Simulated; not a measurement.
# Sb4Au2I2, a composed functional: a self-consistent calculation at fixed positions

Program: an electronic-structure code (development build), plane waves with its own PAW datasets. The cell is a known structure type with other elements put in, at an estimated volume. It was generated, and needn't be a real material.

## Input

Lengths are in Å, energies in eV and positions fractional. Keys for the starting density, mixing and convergence are left out.

```yaml
crystal:
  lattice:
    - [4.008048, 0.0, 0.0]
    - [0.0, 12.430286, 0.0]
    - [0.0, 0.0, 4.68495]
  atoms:
    - { symbol: Sb, position: [0.5, 0.08158, 0.19745] }
    - { symbol: Sb, position: [0.5, 0.41842, 0.19745] }
    - { symbol: Sb, position: [0.5, 0.91842, 0.80255] }
    - { symbol: Sb, position: [0.5, 0.58158, 0.80255] }
    - { symbol: Au, position: [0.0, 0.0, 0.5] }
    - { symbol: Au, position: [0.0, 0.5, 0.5] }
    - { symbol: I, position: [0.0, 0.25, 0.73103] }
    - { symbol: I, position: [0.0, 0.75, 0.26897] }
kpoints:
  mp_grid: { grid: [5, 2, 4], shift: [0.5, 0.5, 0.5] }
magnetization:
  spin_polarized: false
scf:
  occupations: { method: fermi_dirac }
  lower_state_search: "off"
hamiltonian:
  pseudopotentials: { kind: paw }
  xc: { exchange: r2scan, correlation: pbesol }
basis:
  ecutwfc: 500
```

## Result

- Free energy: -67463.2776 eV per cell, -8432.9097 eV per atom (its zero depends on the PAW datasets)
- Energy extrapolated to zero smearing: -67463.1833 eV per cell
- Valence electrons: 132
- k-points at the start of the run: 6
- Spin: not polarised

Electrons near each atom are the smooth valence density's integral over a sphere (radii in Å: Sb 1.40, Au 1.40, I 1.40). The spheres may overlap, only waves up to 11 Å⁻¹ are summed, and the values aren't ionic charges.

| Atom | Electrons |
|---|---|
| Sb 1 | 13.09 |
| Sb 2 | 13.09 |
| Sb 3 | 13.09 |
| Sb 4 | 13.09 |
| Au 5 | 18.03 |
| Au 6 | 18.03 |
| I 7 | 15.04 |
| I 8 | 15.04 |

Long-wave Fourier components of the smooth valence density, as its integral over the cell times exp(-iG·r), in electrons:

| h k l | d, Å | Re | Im |
|---|---|---|---|
| 0 2 0 | 6.215 | 30.6 | 0.00 |
| 0 0 1 | 4.685 | -18.8 | 0.00 |
| 0 1 1 | 4.384 | 4.91 | 0.00 |
| 0 1 -1 | 4.384 | -4.91 | 0.00 |
| 1 0 0 | 4.008 | 10.4 | 0.00 |
| 0 2 1 | 3.741 | -17.7 | 0.00 |
| 0 2 -1 | 3.741 | -17.7 | 0.00 |
| 1 2 0 | 3.368 | -16.5 | 0.00 |
| 1 -2 0 | 3.368 | -16.5 | 0.00 |
| 0 4 0 | 3.108 | 28.4 | 0.00 |
| 0 3 1 | 3.104 | -55.0 | 0.00 |
| 0 3 -1 | 3.104 | 55.0 | 0.00 |
| 1 0 1 | 3.046 | -37.9 | 0.00 |
| 1 0 -1 | 3.046 | -37.9 | 0.00 |

This state isn't known to be the ground state.
